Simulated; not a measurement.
# Pd2CaS2, revPBE: a self-consistent calculation at fixed positions

Program: an electronic-structure code (development build), plane waves with its own PAW datasets. The cell is a known structure type with other elements put in, at an estimated volume. It was generated, and needn't be a real material.

## Input

Lengths are in Å, energies in eV and positions fractional. Keys for the starting density, mixing and convergence are left out.

```yaml
crystal:
  lattice:
    - [1.986735, 3.441127, 0.0]
    - [-1.986735, 3.441127, 0.0]
    - [0.0, 0.0, 6.578414]
  atoms:
    - { symbol: Pd, position: [0.3333, 0.3334, 0.37649] }
    - { symbol: Pd, position: [0.6667, 0.6666, 0.62351] }
    - { symbol: Ca, position: [0.0, 0.0, 0.0] }
    - { symbol: S, position: [0.3333, 0.3334, 0.7463] }
    - { symbol: S, position: [0.6667, 0.6666, 0.2537] }
kpoints:
  mp_grid: { grid: [5, 5, 3], shift: [0.0, 0.0, 0.0] }
magnetization:
  spin_polarized: false
scf:
  occupations: { method: fermi_dirac }
  lower_state_search: "off"
hamiltonian:
  pseudopotentials: { kind: paw }
  xc: revpbe
basis:
  ecutwfc: 420
```

## Result

- Free energy: -17589.5038 eV per cell, -3517.9008 eV per atom (its zero depends on the PAW datasets)
- Energy extrapolated to zero smearing: -17589.4275 eV per cell
- Valence electrons: 58
- k-points at the start of the run: 24
- Spin: not polarised

Electrons near each atom are the smooth valence density's integral over a sphere (radii in Å: Pd 1.40, Ca 1.40, S 1.32). The spheres may overlap, only waves up to 11 Å⁻¹ are summed, and the values aren't ionic charges.

| Atom | Electrons |
|---|---|
| Pd 1 | 17.45 |
| Pd 2 | 17.45 |
| Ca 3 | 8.52 |
| S 4 | 5.56 |
| S 5 | 5.56 |

Long-wave Fourier components of the smooth valence density, as its integral over the cell times exp(-iG·r), in electrons:

| h k l | d, Å | Re | Im |
|---|---|---|---|
| 0 0 1 | 6.578 | -15.0 | 0.00 |
| 1 1 0 | 3.441 | -9.77 | 0.00 |
| 1 0 0 | 3.441 | -9.77 | 0.00 |
| 0 1 0 | 3.441 | -9.79 | 0.00 |
| 0 0 2 | 3.289 | 0.46 | 0.00 |
| 1 0 1 | 3.049 | 4.42 | 0.00 |
| 1 0 -1 | 3.049 | 23.8 | 0.00 |
| 1 1 1 | 3.049 | 23.8 | 0.00 |
| 1 1 -1 | 3.049 | 4.42 | 0.00 |
| 0 1 1 | 3.049 | 4.43 | 0.00 |
| 0 1 -1 | 3.049 | 23.8 | 0.00 |
| 1 1 2 | 2.378 | -10.2 | 0.00 |
| 1 1 -2 | 2.378 | 22.0 | 0.00 |
| 1 0 2 | 2.378 | 22.0 | 0.00 |

This state isn't known to be the ground state.
